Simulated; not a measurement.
# Tb2O4, PBE: a self-consistent calculation at fixed positions

Program: an electronic-structure code (development build), plane waves with its own PAW datasets. The cell is a known structure type with other elements put in, at an estimated volume. It was generated, and needn't be a real material.

## Input

Lengths are in Å, energies in eV and positions fractional. Keys for the starting density, mixing and convergence are left out.

```yaml
crystal:
  lattice:
    - [2.62433381, 2.62433381, 0.0]
    - [-2.62433381, 2.62433381, 0.0]
    - [0.0, 0.0, 5.24866761]
  atoms:
    - { symbol: Tb, position: [0.0, 0.0, 0.0], spin: -4.67 }
    - { symbol: Tb, position: [0.5, 0.5, 0.5], spin: 4.67 }
    - { symbol: O, position: [0.5, 0.0, 0.25] }
    - { symbol: O, position: [0.0, 0.5, 0.75] }
    - { symbol: O, position: [0.5, 0.0, 0.75] }
    - { symbol: O, position: [0.0, 0.5, 0.25] }
kpoints:
  mp_grid: { grid: [5, 5, 4], shift: [0.0, 0.0, 0.5] }
magnetization:
  spin_polarized: true
scf:
  occupations: { method: fermi_dirac, width: 0.0178 }
  lower_state_search: "off"
hamiltonian:
  pseudopotentials: { kind: paw }
  xc: pbe
basis:
  ecutwfc: 420
```

## Result

- Free energy: -22165.4969 eV per cell, -3694.2495 eV per atom (its zero depends on the PAW datasets)
- Valence electrons: 62
- Spin: collinear
- Total spin moment of the cell: about 0.0 μB

Electrons near each atom are the smooth valence density's integral over a sphere (radii in Å: Tb 1.40, O 0.95). The spheres may overlap, only waves up to 11 Å⁻¹ are summed, and the values aren't ionic charges. The spin moments are the program's own, from other spheres that don't overlap.

| Atom | Electrons | Spin moment, μB |
|---|---|---|
| Tb 1 | 16.95 | -6.23 |
| Tb 2 | 16.95 | 6.23 |
| O 3 | 5.70 | 0.00 |
| O 4 | 5.70 | 0.00 |
| O 5 | 5.70 | 0.00 |
| O 6 | 5.70 | 0.00 |

Long-wave Fourier components of the smooth valence density, as its integral over the cell times exp(-iG·r), in electrons:

| h k l | d, Å | Re | Im |
|---|---|---|---|
| 0 1 1 | 3.030 | 23.1 | 0.00 |
| 0 1 -1 | 3.030 | 23.1 | 0.00 |
| 1 0 1 | 3.030 | 23.1 | 0.00 |
| 1 0 -1 | 3.030 | 23.1 | 0.00 |
| 1 1 0 | 2.624 | 3.94 | 0.00 |
| 1 -1 0 | 2.624 | 3.94 | 0.00 |
| 0 0 2 | 2.624 | 3.93 | 0.00 |
| 0 2 0 | 1.856 | 24.3 | 0.00 |
| 2 0 0 | 1.856 | 24.3 | 0.00 |
| 1 1 2 | 1.856 | 24.3 | 0.00 |
| 1 1 -2 | 1.856 | 24.3 | 0.00 |
| 1 -1 2 | 1.856 | 24.3 | 0.00 |
| 1 -1 -2 | 1.856 | 24.3 | 0.00 |
| 1 2 1 | 1.583 | 10.1 | 0.00 |

This state isn't known to be the ground state. An open f shell has many self-consistent states, and a run often ends in a higher one.
